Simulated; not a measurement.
# ScCo3B2, a composed functional: a self-consistent calculation at fixed positions

Program: an electronic-structure code (development build), plane waves with its own PAW datasets. The cell is a known structure type with other elements put in, at an estimated volume. It was generated, and needn't be a real material.

## Input

Lengths are in Å, energies in eV and positions fractional. Keys for the starting density, mixing and convergence are left out.

```yaml
crystal:
  lattice:
    - [2.50539972, 4.33947865, 0.0]
    - [-2.50539972, 4.33947865, 0.0]
    - [0.0, 0.0, 3.13548531]
  atoms:
    - { symbol: Sc, position: [0.0, 0.0, 0.0] }
    - { symbol: Co, position: [0.5, 0.5, 0.5] }
    - { symbol: Co, position: [0.5, 0.0, 0.5] }
    - { symbol: Co, position: [0.0, 0.5, 0.5] }
    - { symbol: B, position: [0.3333, 0.3334, 0.0] }
    - { symbol: B, position: [0.6666, 0.6667, 0.0] }
kpoints:
  mp_grid: { grid: [4, 4, 6], shift: [0.0, 0.0, 0.0] }
magnetization:
  spin_polarized: false
scf:
  occupations: { method: tetrahedron }
  lower_state_search: "off"
hamiltonian:
  pseudopotentials: { kind: paw }
  xc:
    exchange: { pbe: { weight: 1.0, kappa: 0.553, mu: 0.1051 } }
    correlation: pbesol
basis:
  ecutwfc: 420
```

## Result

- Free energy: -17663.5509 eV per cell, -2943.9251 eV per atom (its zero depends on the PAW datasets)
- Valence electrons: 68
- k-points at the start of the run: 28
- Spin: not polarised

Electrons near each atom are the smooth valence density's integral over a sphere (radii in Å: Sc 1.40, Co 1.39, B 1.15). The spheres may overlap, only waves up to 11 Å⁻¹ are summed, and the values aren't ionic charges.

| Atom | Electrons |
|---|---|
| Sc 1 | 9.40 |
| Co 2 | 17.17 |
| Co 3 | 17.17 |
| Co 4 | 17.17 |
| B 5 | 2.81 |
| B 6 | 2.81 |

Long-wave Fourier components of the smooth valence density, as its integral over the cell times exp(-iG·r), in electrons:

| h k l | d, Å | Re | Im |
|---|---|---|---|
| 0 1 0 | 4.340 | -8.50 | 0.00 |
| 1 0 0 | 4.340 | -8.50 | 0.00 |
| 1 1 0 | 4.340 | -8.49 | 0.00 |
| 0 0 1 | 3.135 | -29.3 | 0.00 |
| 0 1 1 | 2.542 | 15.8 | 0.00 |
| 0 1 -1 | 2.542 | 15.8 | 0.00 |
| 1 0 1 | 2.542 | 15.8 | 0.00 |
| 1 0 -1 | 2.542 | 15.8 | 0.00 |
| 1 1 1 | 2.542 | 15.8 | 0.00 |
| 1 1 -1 | 2.542 | 15.8 | 0.00 |
| 1 -1 0 | 2.505 | -4.26 | 0.00 |
| 1 2 0 | 2.505 | -4.26 | 0.00 |
| 2 1 0 | 2.505 | -4.26 | 0.00 |
| 0 2 0 | 2.170 | 34.3 | 0.00 |

This state isn't known to be the ground state.
